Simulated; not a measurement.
# Au2F6K2, a composed functional: a self-consistent calculation at fixed positions

Program: an electronic-structure code (development build), plane waves with its own PAW datasets. The cell is a known structure type with other elements put in, at an estimated volume, with no exact symmetry. It was generated, and needn't be a real material.

## Input

Lengths are in Å, energies in eV and positions fractional. Keys for the starting density, mixing and convergence are left out.

```yaml
crystal:
  lattice:
    - [-3.07705682, 3.12633266, 4.09756034]
    - [3.10030403, -3.03521366, 4.04661789]
    - [3.04980262, 3.00795946, -4.02916825]
  atoms:
    - { symbol: Au, position: [0.49821, 0.995906, 0.495837] }
    - { symbol: Au, position: [0.007893, 0.498348, 0.512409] }
    - { symbol: F, position: [0.743696, 0.240397, 0.491742] }
    - { symbol: F, position: [0.253982, 0.748762, 0.503534] }
    - { symbol: K, position: [0.256702, 0.261241, 0.007317] }
    - { symbol: K, position: [0.748977, 0.73555, 0.990146] }
    - { symbol: F, position: [0.741104, 0.227113, 0.970036] }
    - { symbol: F, position: [0.220828, 0.261034, 0.489693] }
    - { symbol: F, position: [0.264694, 0.760083, 0.033406] }
    - { symbol: F, position: [0.770743, 0.727801, 0.50199] }
kpoints:
  mp_grid: { grid: [4, 4, 4], shift: [0.5, 0.0, 0.0] }
magnetization:
  spin_polarized: false
scf:
  occupations: { method: fermi_dirac, width: 0.0565 }
  lower_state_search: "off"
hamiltonian:
  pseudopotentials: { kind: paw }
  xc: { exchange: r2scan, correlation: pbesol }
basis:
  ecutwfc: 500
```

## Result

- Free energy: -34314.1535 eV per cell, -3431.4154 eV per atom (its zero depends on the PAW datasets)
- Energy extrapolated to zero smearing: -34314.1476 eV per cell
- Valence electrons: 98
- k-points at the start of the run: 32
- Spin: not polarised

Electrons near each atom are the smooth valence density's integral over a sphere (radii in Å: Au 1.40, F 0.96, K 1.40). The spheres may overlap, only waves up to 11 Å⁻¹ are summed, and the values aren't ionic charges.

| Atom | Electrons |
|---|---|
| Au 1 | 18.08 |
| Au 2 | 18.11 |
| F 3 | 6.79 |
| F 4 | 6.78 |
| K 5 | 7.81 |
| K 6 | 7.81 |
| F 7 | 6.74 |
| F 8 | 6.77 |
| F 9 | 6.77 |
| F 10 | 6.75 |

Long-wave Fourier components of the smooth valence density, as its integral over the cell times exp(-iG·r), in electrons:

| h k l | d, Å | Re | Im |
|---|---|---|---|
| 1 0 0 | 4.952 | 0.30 | -0.84 |
| 0 1 0 | 4.921 | -0.79 | 0.24 |
| 1 0 -1 | 4.894 | 0.44 | -0.68 |
| 0 1 -1 | 4.847 | 0.33 | 1.29 |
| 1 -1 0 | 4.362 | -29.5 | 1.70 |
| 0 0 1 | 4.323 | -29.2 | 0.21 |
| 1 1 -1 | 4.071 | 28.6 | 1.43 |
| 1 -1 -1 | 3.075 | 23.4 | -0.19 |
| 1 -1 1 | 3.067 | 23.4 | -1.25 |
| 2 0 -1 | 2.994 | -22.8 | 1.29 |
| 1 1 0 | 2.994 | -22.6 | 0.12 |
| 0 2 -1 | 2.959 | -22.4 | -1.50 |
| 1 1 -2 | 2.935 | -22.2 | -0.43 |
| 2 -1 0 | 2.623 | 5.13 | 1.13 |

This state isn't known to be the ground state.
